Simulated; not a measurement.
# Sn4Rh4Lu4, PBE: a self-consistent calculation at fixed positions

Program: an electronic-structure code (development build), plane waves with its own PAW datasets. The cell is a known structure type with other elements put in, at an estimated volume. It was generated, and needn't be a real material.

## Input

Lengths are in Å, energies in eV and positions fractional. Keys for the starting density, mixing and convergence are left out.

```yaml
crystal:
  lattice:
    - [6.97411, 0.0, 0.0]
    - [0.0, 4.365031, 0.0]
    - [0.0, 0.0, 7.757869]
  atoms:
    - { symbol: Sn, position: [0.788, 0.25, 0.607] }
    - { symbol: Sn, position: [0.712, 0.75, 0.107] }
    - { symbol: Sn, position: [0.288, 0.25, 0.893] }
    - { symbol: Sn, position: [0.212, 0.75, 0.393] }
    - { symbol: Rh, position: [0.155, 0.25, 0.561] }
    - { symbol: Rh, position: [0.345, 0.75, 0.061] }
    - { symbol: Rh, position: [0.655, 0.25, 0.939] }
    - { symbol: Rh, position: [0.845, 0.75, 0.439] }
    - { symbol: Lu, position: [0.506, 0.25, 0.301] }
    - { symbol: Lu, position: [0.994, 0.75, 0.801] }
    - { symbol: Lu, position: [0.006, 0.25, 0.199] }
    - { symbol: Lu, position: [0.494, 0.75, 0.699] }
kpoints:
  mp_grid: { grid: [3, 4, 3], shift: [0.0, 0.0, 0.5] }
magnetization:
  spin_polarized: false
scf:
  occupations: { method: gaussian, width: 0.2005 }
  lower_state_search: "off"
hamiltonian:
  pseudopotentials: { kind: paw }
  xc: pbe
basis:
  ecutwfc: 420
```

## Result

- Free energy: -108646.9128 eV per cell, -9053.9094 eV per atom (its zero depends on the PAW datasets)
- Energy extrapolated to zero smearing: -108646.8674 eV per cell
- Valence electrons: 224
- k-points at the start of the run: 12
- Spin: not polarised

Electrons near each atom are the smooth valence density's integral over a sphere (radii in Å: Sn 1.40, Rh 1.40, Lu 1.40). The spheres may overlap, only waves up to 11 Å⁻¹ are summed, and the values aren't ionic charges.

| Atom | Electrons |
|---|---|
| Sn 1 | 12.67 |
| Sn 2 | 12.67 |
| Sn 3 | 12.67 |
| Sn 4 | 12.67 |
| Rh 5 | 16.44 |
| Rh 6 | 16.44 |
| Rh 7 | 16.44 |
| Rh 8 | 16.44 |
| Lu 9 | 22.91 |
| Lu 10 | 22.91 |
| Lu 11 | 22.91 |
| Lu 12 | 22.91 |

Long-wave Fourier components of the smooth valence density, as its integral over the cell times exp(-iG·r), in electrons:

| h k l | d, Å | Re | Im |
|---|---|---|---|
| 1 0 1 | 5.186 | -11.5 | 0.00 |
| 1 0 -1 | 5.186 | -11.5 | 0.00 |
| 0 0 2 | 3.879 | -16.8 | 0.00 |
| 0 1 1 | 3.804 | -30.1 | 0.00 |
| 0 1 -1 | 3.804 | 30.1 | 0.00 |
| 2 0 0 | 3.487 | 23.7 | 0.00 |
| 1 0 2 | 3.390 | 5.47 | 0.00 |
| 1 0 -2 | 3.390 | -5.47 | 0.00 |
| 1 1 1 | 3.340 | 7.95 | 0.00 |
| 1 1 -1 | 3.340 | 7.95 | 0.00 |
| 1 -1 1 | 3.340 | -7.95 | 0.00 |
| 1 -1 -1 | 3.340 | -7.95 | 0.00 |
| 2 0 1 | 3.180 | 0.75 | 0.00 |
| 2 0 -1 | 3.180 | -0.75 | 0.00 |

This state isn't known to be the ground state.
